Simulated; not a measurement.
# Lu2O6Rb2, r2SCAN: a self-consistent calculation at fixed positions

Program: an electronic-structure code (development build), plane waves with its own PAW datasets. The cell is a known structure type with other elements put in, at an estimated volume. It was generated, and needn't be a real material.

## Input

Lengths are in Å, energies in eV and positions fractional. Keys for the starting density, mixing and convergence are left out.

```yaml
crystal:
  lattice:
    - [6.340565, 0.0, 0.0]
    - [-3.170283, 5.491096, 0.0]
    - [0.0, -3.660727, 5.243913]
  atoms:
    - { symbol: Lu, position: [0.0, 0.0, 0.0] }
    - { symbol: Lu, position: [0.5, 0.0, 0.5] }
    - { symbol: O, position: [0.8108, 0.5117, 0.753] }
    - { symbol: O, position: [0.2413, 0.0521, 0.753] }
    - { symbol: O, position: [0.7009, 0.9422, 0.753] }
    - { symbol: O, position: [0.7413, 0.9422, 0.253] }
    - { symbol: O, position: [0.2009, 0.5117, 0.253] }
    - { symbol: O, position: [0.3108, 0.0521, 0.253] }
    - { symbol: Rb, position: [0.2492, 0.4984, 0.7476] }
    - { symbol: Rb, position: [0.7492, 0.4984, 0.2476] }
kpoints:
  mp_grid: { grid: [4, 4, 4], shift: [0.0, 0.0, 0.0] }
magnetization:
  spin_polarized: false
scf:
  occupations: { method: fermi_dirac, width: 0.0125 }
  lower_state_search: "off"
hamiltonian:
  pseudopotentials: { kind: paw }
  xc: r2scan
basis:
  ecutwfc: 500
```

## Result

- Free energy: -39457.9075 eV per cell, -3945.7908 eV per atom (its zero depends on the PAW datasets)
- Energy extrapolated to zero smearing: -39457.8987 eV per cell
- Valence electrons: 104
- k-points at the start of the run: 13
- Spin: not polarised

Electrons near each atom are the smooth valence density's integral over a sphere (radii in Å: Lu 1.40, O 0.95, Rb 1.40). The spheres may overlap, only waves up to 11 Å⁻¹ are summed, and the values aren't ionic charges.

| Atom | Electrons |
|---|---|
| Lu 1 | 22.91 |
| Lu 2 | 22.91 |
| O 3 | 5.50 |
| O 4 | 5.50 |
| O 5 | 5.50 |
| O 6 | 5.50 |
| O 7 | 5.50 |
| O 8 | 5.50 |
| Rb 9 | 7.47 |
| Rb 10 | 7.47 |

Long-wave Fourier components of the smooth valence density, as its integral over the cell times exp(-iG·r), in electrons:

| h k l | d, Å | Re | Im |
|---|---|---|---|
| 0 1 0 | 4.503 | 38.2 | 1.05 |
| 1 -1 1 | 4.503 | 38.2 | 1.05 |
| 1 0 -1 | 4.503 | 38.2 | -1.05 |
| 0 1 -2 | 3.197 | 36.3 | -1.51 |
| 1 0 1 | 3.197 | 36.3 | 1.51 |
| 1 -1 -1 | 3.197 | 36.3 | -1.51 |
| 1 -2 1 | 3.170 | 34.1 | 0.00 |
| 1 1 -1 | 3.170 | 34.1 | 0.00 |
| 2 -1 0 | 3.170 | 34.1 | 0.00 |
| 1 -2 0 | 2.713 | 10.9 | 0.20 |
| 2 -1 -1 | 2.713 | -10.9 | -0.20 |
| 1 1 0 | 2.713 | -10.9 | 0.20 |
| 1 1 -2 | 2.713 | 10.9 | 0.20 |
| 1 -2 2 | 2.713 | -10.9 | 0.20 |

This state isn't known to be the ground state.
